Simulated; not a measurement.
# F6CrHg, PBE +U: a self-consistent calculation at fixed positions

Program: an electronic-structure code (development build), plane waves with its own PAW datasets. The cell is a slab in vacuum. It was generated, and needn't be a real material.

## Input

Lengths are in Å, energies in eV and positions fractional. Keys for the starting density, mixing and convergence are left out.

```yaml
crystal:
  lattice:
    - [5.136847, 0.0, 0.0]
    - [-0.163665, -5.547829, 0.0]
    - [0.0, 0.0, 15.229457]
  atoms:
    - { symbol: F, position: [0.001884, 0.580886, 0.134945] }
    - { symbol: F, position: [0.530407, 0.447583, 0.220368] }
    - { symbol: F, position: [0.490558, 0.65736, 0.065523] }
    - { symbol: F, position: [0.361406, 0.880678, 0.221271] }
    - { symbol: F, position: [0.829595, 0.010134, 0.140531] }
    - { symbol: F, position: [0.336249, 0.154752, 0.035268] }
    - { symbol: Cr, position: [0.704764, 0.72994, 0.175802] }
    - { symbol: Hg, position: [0.141248, 0.217659, 0.168381] }
kpoints:
  mp_grid: { grid: [4, 3, 1], shift: [0.0, 0.5, 0.0] }
magnetization:
  spin_polarized: true
scf:
  occupations: { method: gaussian, width: 0.0402 }
hamiltonian:
  pseudopotentials: { kind: paw }
  xc: pbe
  hubbard:
    projectors: all-electron-ortho-atomic
    sites: [{ species: Cr, l: d, u_eff: 6.58 }]
basis:
  ecutwfc: 420
```

## Result

- Free energy: -22032.8786 eV per cell, -2754.1098 eV per atom (its zero depends on the PAW datasets)
- Energy extrapolated to zero smearing: -22032.8745 eV per cell
- Valence electrons: 76
- k-points at the start of the run: 7
- Spin: collinear
- Total spin moment of the cell: about 2.0 μB

Electrons near each atom are the smooth valence density's integral over a sphere (radii in Å: F 0.96, Cr 1.40, Hg 1.40). The spheres may overlap, only waves up to 11 Å⁻¹ are summed, and the values aren't ionic charges. The spin moments are the program's own, from other spheres that don't overlap.

| Atom | Electrons | Spin moment, μB |
|---|---|---|
| F 1 | 6.71 | -0.03 |
| F 2 | 6.68 | -0.03 |
| F 3 | 6.51 | -0.37 |
| F 4 | 6.64 | -0.05 |
| F 5 | 6.82 | 0.00 |
| F 6 | 6.43 | -0.53 |
| Cr 7 | 13.95 | 2.29 |
| Hg 8 | 18.43 | -0.03 |

Eigenvalues of the Hubbard occupation matrices (spin up; spin down):

- Cr 7 3d: 0.23 0.28 0.96 0.97 0.98; 0.05 0.07 0.08 0.12 0.20

Long-wave Fourier components of the smooth valence density, as its integral over the cell times exp(-iG·r), in electrons:

| h k l | d, Å | Re | Im |
|---|---|---|---|
| 0 0 1 | 15.229 | 40.5 | -57.6 |
| 0 0 2 | 7.615 | -21.0 | -51.8 |
| 0 1 0 | 5.548 | 1.36 | 0.34 |
| 0 1 1 | 5.213 | 2.76 | -1.09 |
| 0 1 -1 | 5.213 | -0.10 | -0.45 |
| 1 0 0 | 5.135 | -3.82 | -5.91 |
| 0 0 3 | 5.077 | -38.4 | -3.14 |
| 1 0 1 | 4.865 | -3.27 | -3.55 |
| 1 0 -1 | 4.865 | 0.87 | -4.56 |
| 0 1 2 | 4.484 | 1.52 | -2.72 |
| 0 1 -2 | 4.484 | 0.00 | -1.30 |
| 1 0 2 | 4.257 | -2.35 | -8.01 |
| 1 0 -2 | 4.257 | -1.73 | 2.85 |
| 1 -1 0 | 3.825 | 24.9 | 6.90 |

This state isn't known to be the ground state.
